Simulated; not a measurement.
# Cs2Cu4Cl6, PBE: a self-consistent calculation at fixed positions

Program: an electronic-structure code (development build), plane waves with its own PAW datasets. The cell matches entry 7246301 of the Crystallography Open Database, at 1.048 times its volume per atom.

## Input

Lengths are in Å, energies in eV and positions fractional. Keys for the starting density, mixing and convergence are left out.

```yaml
crystal:
  lattice:
    - [4.823599, 6.03671, 0.0]
    - [4.823599, -6.03671, 0.0]
    - [0.0, 0.0, -5.682231]
  atoms:
    - { symbol: Cs, position: [0.6846, 0.3154, 0.75] }
    - { symbol: Cs, position: [0.3154, 0.6846, 0.25] }
    - { symbol: Cu, position: [0.8358, 0.8358, 0.0] }
    - { symbol: Cu, position: [0.1642, 0.1642, 0.5] }
    - { symbol: Cu, position: [0.1642, 0.1642, 0.0] }
    - { symbol: Cu, position: [0.8358, 0.8358, 0.5] }
    - { symbol: Cl, position: [0.1133, 0.8867, 0.75] }
    - { symbol: Cl, position: [0.8867, 0.1133, 0.25] }
    - { symbol: Cl, position: [0.5992, 0.831, 0.75] }
    - { symbol: Cl, position: [0.4008, 0.169, 0.25] }
    - { symbol: Cl, position: [0.831, 0.5992, 0.25] }
    - { symbol: Cl, position: [0.169, 0.4008, 0.75] }
kpoints:
  mp_grid: { grid: [3, 3, 3], shift: [0.5, 0.5, 0.5] }
magnetization:
  spin_polarized: false
scf:
  occupations: { method: fermi_dirac }
  lower_state_search: "off"
hamiltonian:
  pseudopotentials: { kind: paw }
  xc: pbe
basis:
  ecutwfc: 420
```

## Result

- Free energy: -44330.6280 eV per cell, -3694.2190 eV per atom (its zero depends on the PAW datasets)
- Energy extrapolated to zero smearing: -44330.6280 eV per cell
- Valence electrons: 136
- k-points at the start of the run: 8
- Spin: not polarised

Electrons near each atom are the smooth valence density's integral over a sphere (radii in Å: Cs 1.40, Cu 1.40, Cl 1.28). The spheres may overlap, only waves up to 11 Å⁻¹ are summed, and the values aren't ionic charges.

| Atom | Electrons |
|---|---|
| Cs 1 | 6.68 |
| Cs 2 | 6.68 |
| Cu 3 | 18.44 |
| Cu 4 | 18.44 |
| Cu 5 | 18.44 |
| Cu 6 | 18.44 |
| Cl 7 | 6.23 |
| Cl 8 | 6.23 |
| Cl 9 | 6.26 |
| Cl 10 | 6.26 |
| Cl 11 | 6.26 |
| Cl 12 | 6.26 |

Long-wave Fourier components of the smooth valence density, as its integral over the cell times exp(-iG·r), in electrons:

| h k l | d, Å | Re | Im |
|---|---|---|---|
| 0 1 0 | 7.537 | 36.7 | 0.00 |
| 1 0 0 | 7.537 | 36.7 | 0.00 |
| 1 -1 0 | 6.037 | 65.9 | 0.00 |
| 1 1 0 | 4.824 | -29.7 | 0.00 |
| 0 1 1 | 4.537 | -0.14 | 0.00 |
| 0 1 -1 | 4.537 | 0.14 | 0.00 |
| 1 0 1 | 4.537 | 0.14 | 0.00 |
| 1 0 -1 | 4.537 | -0.14 | 0.00 |
| 1 -1 1 | 4.138 | -2.82 | 0.00 |
| 1 -1 -1 | 4.138 | 2.82 | 0.00 |
| 0 2 0 | 3.768 | -36.5 | 0.00 |
| 2 0 0 | 3.768 | -36.5 | 0.00 |
| 1 -2 0 | 3.714 | 37.9 | 0.00 |
| 2 -1 0 | 3.714 | 37.9 | 0.00 |

This state isn't known to be the ground state.
